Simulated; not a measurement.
# Os4S8, a composed functional: a self-consistent calculation at fixed positions

Program: an electronic-structure code (development build), plane waves with its own PAW datasets. The cell matches entry 5910014 of the Crystallography Open Database, at 1.035 times its volume per atom.

## Input

Lengths are in Å, energies in eV and positions fractional. Keys for the starting density, mixing and convergence are left out.

```yaml
crystal:
  lattice:
    - [5.7057631, 0.0, 0.0]
    - [0.0, 5.7057631, 0.0]
    - [0.0, 0.0, 5.7057631]
  atoms:
    - { symbol: Os, position: [0.0, 0.0, 0.0] }
    - { symbol: Os, position: [0.5, 0.0, 0.5] }
    - { symbol: Os, position: [0.5, 0.5, 0.0] }
    - { symbol: Os, position: [0.0, 0.5, 0.5] }
    - { symbol: S, position: [0.384, 0.384, 0.384] }
    - { symbol: S, position: [0.116, 0.616, 0.884] }
    - { symbol: S, position: [0.884, 0.116, 0.616] }
    - { symbol: S, position: [0.616, 0.884, 0.116] }
    - { symbol: S, position: [0.616, 0.616, 0.616] }
    - { symbol: S, position: [0.884, 0.384, 0.116] }
    - { symbol: S, position: [0.116, 0.884, 0.384] }
    - { symbol: S, position: [0.384, 0.116, 0.884] }
kpoints:
  mp_grid: { grid: [3, 3, 3], shift: [0.0, 0.0, 0.0] }
magnetization:
  spin_polarized: false
scf:
  occupations: { method: gaussian, width: 0.0105 }
  lower_state_search: "off"
hamiltonian:
  pseudopotentials: { kind: paw }
  xc: { exchange: r2scan, correlation: pbe }
basis:
  ecutwfc: 500
```

## Result

- Free energy: -52835.7819 eV per cell, -4402.9818 eV per atom (its zero depends on the PAW datasets)
- Energy extrapolated to zero smearing: -52835.7819 eV per cell
- Valence electrons: 112
- k-points at the start of the run: 4
- Spin: not polarised

Electrons near each atom are the smooth valence density's integral over a sphere (radii in Å: Os 1.40, S 1.32). The spheres may overlap, only waves up to 11 Å⁻¹ are summed, and the values aren't ionic charges.

| Atom | Electrons |
|---|---|
| Os 1 | 15.14 |
| Os 2 | 15.14 |
| Os 3 | 15.14 |
| Os 4 | 15.14 |
| S 5 | 5.64 |
| S 6 | 5.64 |
| S 7 | 5.64 |
| S 8 | 5.64 |
| S 9 | 5.64 |
| S 10 | 5.64 |
| S 11 | 5.64 |
| S 12 | 5.64 |

Long-wave Fourier components of the smooth valence density, as its integral over the cell times exp(-iG·r), in electrons:

| h k l | d, Å | Re | Im |
|---|---|---|---|
| 1 1 1 | 3.294 | 30.1 | 0.00 |
| 1 1 -1 | 3.294 | 30.1 | 0.00 |
| 1 -1 1 | 3.294 | 30.1 | 0.00 |
| 1 -1 -1 | 3.294 | 30.1 | 0.00 |
| 0 0 2 | 2.853 | 36.7 | 0.00 |
| 0 2 0 | 2.853 | 36.7 | 0.00 |
| 2 0 0 | 2.853 | 36.7 | 0.00 |
| 0 2 1 | 2.552 | 9.58 | 0.00 |
| 0 2 -1 | 2.552 | -9.58 | 0.00 |
| 1 0 2 | 2.552 | 9.58 | 0.00 |
| 1 0 -2 | 2.552 | -9.58 | 0.00 |
| 2 1 0 | 2.552 | 9.58 | 0.00 |
| 2 -1 0 | 2.552 | -9.58 | 0.00 |
| 1 1 2 | 2.329 | -5.73 | 0.00 |

This state isn't known to be the ground state.
